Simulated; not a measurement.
# Ru2TbSi2, PBE: a self-consistent calculation at fixed positions

Program: an electronic-structure code (development build), plane waves with its own PAW datasets. The cell is strained, with displaced atoms. It was generated, and needn't be a real material.

## Input

Lengths are in Å, energies in eV and positions fractional. Keys for the starting density, mixing and convergence are left out.

```yaml
crystal:
  lattice:
    - [0.007302, 4.187134, 0.048568]
    - [4.319325, 0.007302, 0.028648]
    - [2.130279, 2.041214, -4.800013]
  atoms:
    - { symbol: Ru, position: [0.747785, 0.232367, 0.497703] }
    - { symbol: Ru, position: [0.267575, 0.761195, 0.478854] }
    - { symbol: Tb, position: [0.012782, 0.007162, 0.984413] }
    - { symbol: Si, position: [0.355393, 0.346511, 0.279718] }
    - { symbol: Si, position: [0.636736, 0.602159, 0.748631] }
kpoints:
  mp_grid: { grid: [5, 5, 4], shift: [0.5, 0.0, 0.0] }
magnetization:
  spin_polarized: false
scf:
  occupations: { method: fermi_dirac }
  lower_state_search: "off"
hamiltonian:
  pseudopotentials: { kind: paw }
  xc: pbe
basis:
  ecutwfc: 420
```

## Result

- Free energy: -22971.6090 eV per cell, -4594.3218 eV per atom (its zero depends on the PAW datasets)
- Energy extrapolated to zero smearing: -22971.1619 eV per cell
- Valence electrons: 59
- k-points at the start of the run: 51
- Spin: not polarised

Electrons near each atom are the smooth valence density's integral over a sphere (radii in Å: Ru 1.40, Tb 1.40, Si 1.40). The spheres may overlap, only waves up to 11 Å⁻¹ are summed, and the values aren't ionic charges.

| Atom | Electrons |
|---|---|
| Ru 1 | 15.38 |
| Ru 2 | 15.36 |
| Tb 3 | 16.82 |
| Si 4 | 3.99 |
| Si 5 | 3.66 |

Long-wave Fourier components of the smooth valence density, as its integral over the cell times exp(-iG·r), in electrons:

| h k l | d, Å | Re | Im |
|---|---|---|---|
| 0 0 1 | 4.837 | -11.4 | -0.40 |
| 0 1 0 | 3.964 | 13.4 | -1.03 |
| 0 1 1 | 3.924 | 10.6 | 0.48 |
| 1 0 0 | 3.875 | 9.86 | -1.10 |
| 1 0 1 | 3.810 | 11.1 | 0.41 |
| 1 1 1 | 3.011 | -5.50 | -0.98 |
| 1 -1 0 | 3.001 | -5.56 | 0.60 |
| 0 1 -1 | 2.601 | 8.74 | -1.08 |
| 1 1 0 | 2.586 | 26.4 | -1.76 |
| 1 0 -1 | 2.584 | 13.1 | -1.94 |
| 0 1 2 | 2.568 | 10.7 | 1.45 |
| 1 -1 -1 | 2.559 | 26.0 | -3.62 |
| 1 -1 1 | 2.542 | 26.1 | 0.72 |
| 1 1 2 | 2.527 | 25.9 | 2.59 |

This state isn't known to be the ground state.
